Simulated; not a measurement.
# CaTe, PBEsol with spin-orbit coupling: a self-consistent calculation at fixed positions

Program: an electronic-structure code (development build), plane waves with its own PAW datasets. The cell is a known structure type with other elements put in, then strained and with its atoms displaced. It was generated, and needn't be a real material.

## Input

Lengths are in Å, energies in eV and positions fractional. Keys for the starting density, mixing and convergence are left out.

```yaml
crystal:
  lattice:
    - [0.046538, 3.167917, 3.134127]
    - [3.317605, 0.012127, 3.168538]
    - [3.218974, 3.103696, 0.110758]
  atoms:
    - { symbol: Ca, position: [0.040517, 0.942537, 0.024818] }
    - { symbol: Te, position: [0.490923, 0.529977, 0.47048] }
kpoints:
  mp_grid: { grid: [5, 5, 5], shift: [0.5, 0.0, 0.5] }
magnetization:
  noncollinear: true
  spin_orbit: true
scf:
  occupations: { method: fermi_dirac, width: 0.0537 }
hamiltonian:
  pseudopotentials: { kind: paw_fr }
  xc: pbesol
basis:
  ecutwfc: 420
```

## Result

- Free energy: -8700.9972 eV per cell, -4350.4986 eV per atom (its zero depends on the PAW datasets)
- Energy extrapolated to zero smearing: -8700.9972 eV per cell
- Valence electrons: 26
- k-points at the start of the run: 63
- Spin: spinor wavefunctions, with every site's spin moment under 0.01 μB

Electrons near each atom are the smooth valence density's integral over a sphere (radii in Å: Ca 1.40, Te 1.40). The spheres may overlap, only waves up to 11 Å⁻¹ are summed, and the values aren't ionic charges.

| Atom | Electrons |
|---|---|
| Ca 1 | 8.46 |
| Te 2 | 14.28 |

Long-wave Fourier components of the smooth valence density, as the integral over the cell of the density times exp(-iG·r), in electrons:

| h k l | d, Å | Re | Im |
|---|---|---|---|
| 1 1 1 | 3.708 | -4.62 | -0.93 |
| 0 1 0 | 3.686 | -4.83 | 4.41 |
| 1 0 0 | 3.637 | -4.74 | -2.27 |
| 0 0 1 | 3.538 | -4.33 | -2.99 |
| 0 1 1 | 3.242 | 15.9 | 1.18 |
| 1 0 1 | 3.129 | 14.7 | 0.06 |
| 1 1 0 | 3.093 | 15.3 | -0.66 |
| 1 2 1 | 2.291 | 11.1 | 0.37 |
| 1 -1 0 | 2.271 | 10.3 | -0.76 |
| 1 1 2 | 2.232 | 10.7 | 0.78 |
| 2 1 1 | 2.228 | 10.7 | -0.48 |
| 1 0 -1 | 2.188 | 10.7 | -1.26 |
| 0 1 -1 | 2.172 | 9.65 | -0.43 |
| 0 2 1 | 1.970 | -2.72 | 3.03 |

This state isn't known to be the ground state.
